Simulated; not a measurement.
# Pt4Y2, a composed functional: a self-consistent calculation at fixed positions

Program: an electronic-structure code (development build), plane waves with its own PAW datasets. The cell is a known structure type with other elements put in, at an estimated volume. It was generated, and needn't be a real material.

## Input

Lengths are in Å, energies in eV and positions fractional. Keys for the starting density, mixing and convergence are left out.

```yaml
crystal:
  lattice:
    - [0.0, 3.822359, 3.822359]
    - [3.822359, 0.0, 3.822359]
    - [3.822359, 3.822359, 0.0]
  atoms:
    - { symbol: Pt, position: [0.625, 0.625, 0.625] }
    - { symbol: Pt, position: [0.125, 0.625, 0.625] }
    - { symbol: Pt, position: [0.625, 0.625, 0.125] }
    - { symbol: Pt, position: [0.625, 0.125, 0.625] }
    - { symbol: "Y", position: [0.0, 0.0, 0.0] }
    - { symbol: "Y", position: [0.25, 0.25, 0.25] }
kpoints:
  mp_grid: { grid: [4, 4, 4], shift: [0.0, 0.0, 0.0] }
magnetization:
  spin_polarized: false
scf:
  occupations: { method: gaussian, width: 0.1389 }
  lower_state_search: "off"
hamiltonian:
  pseudopotentials: { kind: paw }
  xc: { exchange: pbe, correlation: pbe }
basis:
  ecutwfc: 420
```

## Result

- Free energy: -57796.0299 eV per cell, -9632.6717 eV per atom (its zero depends on the PAW datasets)
- Energy extrapolated to zero smearing: -57796.0152 eV per cell
- Valence electrons: 94
- k-points at the start of the run: 8
- Spin: not polarised

Electrons near each atom are the smooth valence density's integral over a sphere (radii in Å: Pt 1.40, Y 1.40). The spheres may overlap, only waves up to 11 Å⁻¹ are summed, and the values aren't ionic charges.

| Atom | Electrons |
|---|---|
| Pt 1 | 17.13 |
| Pt 2 | 17.13 |
| Pt 3 | 17.13 |
| Pt 4 | 17.13 |
| Y 5 | 8.89 |
| Y 6 | 8.89 |

Long-wave Fourier components of the smooth valence density, as its integral over the cell times exp(-iG·r), in electrons:

| h k l | d, Å | Re | Im |
|---|---|---|---|
| 0 0 1 | 4.414 | -12.5 | 12.5 |
| 0 1 0 | 4.414 | -12.5 | 12.5 |
| 1 0 0 | 4.414 | -12.5 | 12.5 |
| 1 1 1 | 4.414 | -12.5 | -12.5 |
| 1 2 1 | 2.703 | 9.06 | 0.00 |
| 2 1 1 | 2.703 | 9.06 | 0.00 |
| 0 1 -1 | 2.703 | 9.06 | 0.00 |
| 1 0 -1 | 2.703 | 9.06 | 0.00 |
| 1 1 2 | 2.703 | 9.06 | 0.00 |
| 1 -1 0 | 2.703 | 9.06 | 0.00 |
| 0 1 2 | 2.305 | 15.0 | 15.0 |
| 0 2 1 | 2.305 | 15.0 | 15.0 |
| 1 0 2 | 2.305 | 15.0 | 15.0 |
| 1 1 -1 | 2.305 | 15.0 | -15.0 |

This state isn't known to be the ground state.
